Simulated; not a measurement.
# Cu5Ho, PBE: a self-consistent calculation at fixed positions

Program: an electronic-structure code (development build), plane waves with its own PAW datasets. The cell matches entry 1524137 of the Crystallography Open Database, at 0.965 times its volume per atom.

## Input

Lengths are in Å, energies in eV and positions fractional. Keys for the starting density, mixing and convergence are left out.

```yaml
crystal:
  lattice:
    - [0.0, 3.4666828, 3.4666828]
    - [3.4666828, 0.0, 3.4666828]
    - [3.4666828, 3.4666828, 0.0]
  atoms:
    - { symbol: Cu, position: [0.25, 0.25, 0.25], spin: 1.0 }
    - { symbol: Ho, position: [0.0, 0.0, 0.0], spin: 4.0 }
    - { symbol: Cu, position: [0.625, 0.625, 0.625], spin: 1.0 }
    - { symbol: Cu, position: [0.125, 0.625, 0.625], spin: 1.0 }
    - { symbol: Cu, position: [0.625, 0.625, 0.125], spin: 1.0 }
    - { symbol: Cu, position: [0.625, 0.125, 0.625], spin: 1.0 }
kpoints:
  mp_grid: { grid: [5, 5, 5], shift: [0.0, 0.0, 0.0] }
magnetization:
  spin_polarized: true
scf:
  occupations: { method: cold, width: 0.0776 }
hamiltonian:
  pseudopotentials: { kind: paw }
  xc: pbe
basis:
  ecutwfc: 420
```

## Result

- Free energy: -44445.8050 eV per cell, -7407.6342 eV per atom (its zero depends on the PAW datasets)
- Energy extrapolated to zero smearing: -44445.8029 eV per cell
- Valence electrons: 116
- k-points at the start of the run: 63 (the crystal's symmetry wasn't imposed)
- Spin: collinear
- Total spin moment of the cell: about 3.8 μB

Electrons near each atom are the smooth valence density's integral over a sphere (radii in Å: Cu 1.40, Ho 1.40). The spheres may overlap, only waves up to 11 Å⁻¹ are summed, and the values aren't ionic charges. The spin moments are the program's own, from other spheres that don't overlap.

| Atom | Electrons | Spin moment, μB |
|---|---|---|
| Cu 1 | 18.27 | -0.01 |
| Ho 2 | 18.86 | 3.69 |
| Cu 3 | 18.92 | 0.00 |
| Cu 4 | 18.92 | 0.00 |
| Cu 5 | 18.92 | 0.02 |
| Cu 6 | 18.92 | 0.00 |

Long-wave Fourier components of the smooth valence density, as its integral over the cell times exp(-iG·r), in electrons:

| h k l | d, Å | Re | Im |
|---|---|---|---|
| 0 0 1 | 4.003 | -6.97 | 6.71 |
| 0 1 0 | 4.003 | -6.97 | 6.71 |
| 1 0 0 | 4.003 | -6.97 | 6.71 |
| 1 1 1 | 4.003 | -6.97 | -6.71 |
| 0 1 1 | 3.467 | -0.70 | 0.00 |
| 1 0 1 | 3.467 | -0.70 | 0.00 |
| 1 1 0 | 3.467 | -0.70 | 0.00 |
| 0 1 -1 | 2.451 | 24.6 | 0.00 |
| 1 0 -1 | 2.451 | 24.6 | 0.00 |
| 1 1 2 | 2.451 | 24.6 | 0.00 |
| 1 2 1 | 2.451 | 24.6 | 0.00 |
| 1 -1 0 | 2.451 | 24.6 | 0.00 |
| 2 1 1 | 2.451 | 24.6 | 0.00 |
| 0 1 2 | 2.091 | 26.4 | 28.3 |

This state isn't known to be the ground state. An open f shell has many self-consistent states, and a run often ends in a higher one.
